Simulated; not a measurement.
# Sn2Y2Ru2, HSE06: a self-consistent calculation at fixed positions

Program: an electronic-structure code (development build), plane waves with its own PAW datasets. The cell is a known structure type with other elements put in, at an estimated volume. It was generated, and needn't be a real material.

## Input

Lengths are in Å, energies in eV and positions fractional. Keys for the starting density, mixing and convergence are left out.

```yaml
crystal:
  lattice:
    - [2.257772, 3.910576, 0.0]
    - [-2.257772, 3.910576, 0.0]
    - [0.0, 0.0, 7.181816]
  atoms:
    - { symbol: Sn, position: [0.6667, 0.6666, 0.47249] }
    - { symbol: Sn, position: [0.3334, 0.3333, 0.97249] }
    - { symbol: "Y", position: [0.0, 0.0, 0.2498] }
    - { symbol: "Y", position: [0.0, 0.0, 0.7498] }
    - { symbol: Ru, position: [0.6667, 0.6666, 0.07] }
    - { symbol: Ru, position: [0.3334, 0.3333, 0.57] }
kpoints:
  mp_grid: { grid: [3, 3, 2], shift: [0, 0, 0] }
magnetization:
  spin_polarized: false
scf:
  occupations: { method: fermi_dirac, width: 0.053 }
hamiltonian:
  pseudopotentials: { kind: paw }
  xc: hse06
basis:
  ecutwfc: 420
```

## Result

The hybrid ran on the mesh above. Its free energy and density were then corrected to a 5×5×3 mesh, by adding the change that a PBE run showed between the two meshes.

- Free energy: -31522.3460 eV per cell, -5253.7243 eV per atom (its zero depends on the PAW datasets)
- Valence electrons: 82
- k-points at the start of the run: 8
- Spin: not polarised

Electrons near each atom are the smooth valence density's integral over a sphere (radii in Å: Sn 1.40, Y 1.40, Ru 1.40). The spheres may overlap, only waves up to 11 Å⁻¹ are summed, and the values aren't ionic charges.

| Atom | Electrons |
|---|---|
| Sn 1 | 12.50 |
| Sn 2 | 12.50 |
| Y 3 | 8.94 |
| Y 4 | 8.94 |
| Ru 5 | 15.25 |
| Ru 6 | 15.25 |

Long-wave Fourier components of the smooth valence density, as its integral over the cell times exp(-iG·r), in electrons:

| h k l | d, Å | Re | Im |
|---|---|---|---|
| 1 1 0 | 3.911 | -8.18 | 0.00 |
| 0 1 0 | 3.911 | -8.19 | -0.01 |
| 1 0 0 | 3.911 | -8.19 | 0.01 |
| 0 0 2 | 3.591 | 19.3 | -11.2 |
| 1 1 1 | 3.434 | -10.8 | -1.50 |
| 1 1 -1 | 3.434 | 10.8 | -1.50 |
| 0 1 1 | 3.434 | 10.8 | 1.50 |
| 0 1 -1 | 3.434 | -10.8 | 1.49 |
| 1 0 1 | 3.434 | 10.8 | 1.49 |
| 1 0 -1 | 3.434 | -10.8 | 1.50 |
| 1 1 2 | 2.645 | -21.1 | 4.09 |
| 1 1 -2 | 2.645 | -21.1 | -4.09 |
| 0 1 2 | 2.645 | -21.1 | 4.09 |
| 0 1 -2 | 2.645 | -21.1 | -4.10 |

This state isn't known to be the ground state.
